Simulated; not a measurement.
# HoCo, a composed functional: a self-consistent calculation at fixed positions

Program: an electronic-structure code (development build), plane waves with its own PAW datasets. The cell is a known structure type with other elements put in, then strained and with its atoms displaced. It was generated, and needn't be a real material.

## Input

Lengths are in Å, energies in eV and positions fractional. Keys for the starting density, mixing and convergence are left out.

```yaml
crystal:
  lattice:
    - [3.406528, -0.003351, -0.002552]
    - [-0.003351, 3.408674, 0.000377]
    - [-0.002552, 0.000377, 3.409326]
  atoms:
    - { symbol: Ho, position: [0.076724, 0.99638, 0.012474] }
    - { symbol: Co, position: [0.524783, 0.563545, 0.474862] }
kpoints:
  mp_grid: { grid: [5, 5, 5], shift: [0.0, 0.5, 0.5] }
magnetization:
  spin_polarized: false
scf:
  occupations: { method: fermi_dirac }
  lower_state_search: "off"
hamiltonian:
  pseudopotentials: { kind: paw }
  xc: { exchange: { slater: 0.58, b88: 0.42 }, correlation: lda }
basis:
  ecutwfc: 420
```

## Result

- Free energy: -16340.3393 eV per cell, -8170.1697 eV per atom (its zero depends on the PAW datasets)
- Energy extrapolated to zero smearing: -16339.9879 eV per cell
- Valence electrons: 38
- k-points at the start of the run: 63
- Spin: not polarised

Electrons near each atom are the smooth valence density's integral over a sphere (radii in Å: Ho 1.40, Co 1.39). The spheres may overlap, only waves up to 11 Å⁻¹ are summed, and the values aren't ionic charges.

| Atom | Electrons |
|---|---|
| Ho 1 | 19.10 |
| Co 2 | 16.49 |

Long-wave Fourier components of the smooth valence density, as its integral over the cell times exp(-iG·r), in electrons:

| h k l | d, Å | Re | Im |
|---|---|---|---|
| 0 0 1 | 3.409 | 1.40 | -3.29 |
| 0 1 0 | 3.409 | 2.35 | 5.60 |
| 1 0 0 | 3.406 | -0.23 | -4.77 |
| 1 -1 0 | 2.412 | 20.7 | -2.83 |
| 1 0 -1 | 2.412 | 21.0 | -7.91 |
| 0 1 1 | 2.411 | 22.2 | -3.29 |
| 0 1 -1 | 2.410 | 20.7 | -4.72 |
| 1 0 1 | 2.408 | 20.7 | -6.02 |
| 1 1 0 | 2.407 | 19.6 | -10.9 |
| 1 -1 -1 | 1.970 | -0.96 | -4.64 |
| 1 -1 1 | 1.968 | -0.93 | -8.78 |
| 1 1 -1 | 1.967 | 1.46 | 2.72 |
| 1 1 1 | 1.966 | -0.75 | -1.09 |
| 0 0 2 | 1.705 | 15.2 | 1.39 |

This state isn't known to be the ground state.
